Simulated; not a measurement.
# Bi2Hg2Br2S4, a composed functional: a self-consistent calculation at fixed positions

Program: an electronic-structure code (development build), plane waves with its own PAW datasets. The cell is a known structure type with other elements put in, at an estimated volume. It was generated, and needn't be a real material.

## Input

Lengths are in Å, energies in eV and positions fractional. Keys for the starting density, mixing and convergence are left out.

```yaml
crystal:
  lattice:
    - [0.0, 4.065516, 0.0]
    - [6.57505, -2.032758, 0.0]
    - [0.181357, 0.0, -9.710148]
  atoms:
    - { symbol: Bi, position: [0.28313, 0.56626, 0.30409] }
    - { symbol: Bi, position: [0.71687, 0.43374, 0.69591] }
    - { symbol: Hg, position: [0.0, 0.0, 0.5] }
    - { symbol: Hg, position: [0.0, 0.0, 0.0] }
    - { symbol: Br, position: [0.63792, 0.27584, 0.0724] }
    - { symbol: Br, position: [0.36208, 0.72416, 0.9276] }
    - { symbol: S, position: [0.9196, 0.8392, 0.2559] }
    - { symbol: S, position: [0.0804, 0.1608, 0.7441] }
    - { symbol: S, position: [0.3567, 0.7134, 0.5534] }
    - { symbol: S, position: [0.6433, 0.2866, 0.4466] }
kpoints:
  mp_grid: { grid: [4, 2, 1], shift: [0, 0, 0] }
magnetization:
  spin_polarized: false
scf:
  occupations: { method: fermi_dirac }
hamiltonian:
  pseudopotentials: { kind: paw }
  xc:
    exchange: pbe
    correlation: pbe
    exx: { coeff: 0.154, omega: 0.293 }
basis:
  ecutwfc: 420
```

## Result

The hybrid ran on the mesh above. Its free energy and density were then corrected to a 5×3×2 mesh, by adding the change that a PBE run showed between the two meshes.

- Free energy: -61609.8896 eV per cell, -6160.9890 eV per atom (its zero depends on the PAW datasets)
- Valence electrons: 108
- k-points at the start of the run: 6
- Spin: not polarised

Electrons near each atom are the smooth valence density's integral over a sphere (radii in Å: Bi 1.40, Hg 1.40, Br 1.40, S 1.32). The spheres may overlap, only waves up to 11 Å⁻¹ are summed, and the values aren't ionic charges.

| Atom | Electrons |
|---|---|
| Bi 1 | 12.59 |
| Bi 2 | 12.59 |
| Hg 3 | 18.47 |
| Hg 4 | 18.43 |
| Br 5 | 6.06 |
| Br 6 | 6.06 |
| S 7 | 5.26 |
| S 8 | 5.26 |
| S 9 | 5.25 |
| S 10 | 5.25 |

Long-wave Fourier components of the smooth valence density, as the integral over the cell of the density times exp(-iG·r), in electrons:

| h k l | d, Å | Re | Im |
|---|---|---|---|
| 0 0 1 | 9.710 | -8.55 | 0.00 |
| 0 1 0 | 6.574 | 13.7 | 0.00 |
| 0 1 1 | 5.492 | 16.8 | 0.00 |
| 0 1 -1 | 5.397 | -1.77 | 0.00 |
| 0 0 2 | 4.855 | 19.7 | 0.00 |
| 0 1 2 | 3.941 | 30.2 | 0.00 |
| 1 0 0 | 3.884 | 22.0 | 0.00 |
| 1 -1 0 | 3.884 | 22.0 | 0.00 |
| 0 1 -2 | 3.871 | 44.8 | 0.00 |
| 1 0 1 | 3.613 | -8.84 | 0.00 |
| 1 -1 -1 | 3.613 | -8.84 | 0.00 |
| 1 0 -1 | 3.599 | 10.0 | 0.00 |
| 1 -1 1 | 3.599 | 10.0 | 0.00 |
| 0 2 0 | 3.287 | 23.8 | 0.00 |

This state isn't known to be the ground state.
